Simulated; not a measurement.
# GaSmCu2, PBE: a self-consistent calculation at fixed positions

Program: an electronic-structure code (development build), plane waves with its own PAW datasets. The cell is a known structure type with other elements put in, then strained and with its atoms displaced. It was generated, and needn't be a real material.

## Input

Lengths are in Å, energies in eV and positions fractional. Keys for the starting density, mixing and convergence are left out.

```yaml
crystal:
  lattice:
    - [2.019918, 3.580093, -0.034504]
    - [-2.189536, 3.678022, -0.065407]
    - [0.094948, -2.491066, 5.273705]
  atoms:
    - { symbol: Ga, position: [0.517174, 0.49807, 0.499068] }
    - { symbol: Sm, position: [0.006063, 0.984223, 0.00605] }
    - { symbol: Cu, position: [0.173898, 0.188774, 0.562797] }
    - { symbol: Cu, position: [0.768503, 0.826854, 0.428003] }
kpoints:
  mp_grid: { grid: [5, 5, 4], shift: [0.0, 0.5, 0.0] }
magnetization:
  spin_polarized: false
scf:
  occupations: { method: fermi_dirac }
  lower_state_search: "off"
hamiltonian:
  pseudopotentials: { kind: paw }
  xc: pbe
basis:
  ecutwfc: 420
```

## Result

- Free energy: -25274.2337 eV per cell, -6318.5584 eV per atom (its zero depends on the PAW datasets)
- Energy extrapolated to zero smearing: -25273.7942 eV per cell
- Valence electrons: 67
- k-points at the start of the run: 51
- Spin: not polarised

Electrons near each atom are the smooth valence density's integral over a sphere (radii in Å: Ga 1.40, Sm 1.40, Cu 1.40). The spheres may overlap, only waves up to 11 Å⁻¹ are summed, and the values aren't ionic charges.

| Atom | Electrons |
|---|---|
| Ga 1 | 12.34 |
| Sm 2 | 13.59 |
| Cu 3 | 18.82 |
| Cu 4 | 18.80 |

Long-wave Fourier components of the smooth valence density, as its integral over the cell times exp(-iG·r), in electrons:

| h k l | d, Å | Re | Im |
|---|---|---|---|
| 0 0 1 | 5.239 | -30.2 | -1.46 |
| 0 1 0 | 3.593 | 13.2 | 0.23 |
| 1 1 -1 | 3.553 | 12.7 | 3.30 |
| 1 0 0 | 3.477 | 9.01 | 2.33 |
| 0 1 -1 | 3.392 | -3.85 | 3.21 |
| 1 1 0 | 3.259 | -3.51 | -3.32 |
| 1 0 -1 | 3.250 | -0.91 | -4.11 |
| 1 1 -2 | 2.701 | 16.4 | 0.16 |
| 0 1 1 | 2.664 | 15.8 | 0.62 |
| 1 0 1 | 2.639 | 19.3 | -0.71 |
| 0 0 2 | 2.619 | 33.7 | 0.57 |
| 0 1 -2 | 2.430 | 23.6 | -1.47 |
| 1 0 -2 | 2.360 | 21.9 | 4.05 |
| 1 1 1 | 2.344 | 22.7 | 4.75 |

This state isn't known to be the ground state.
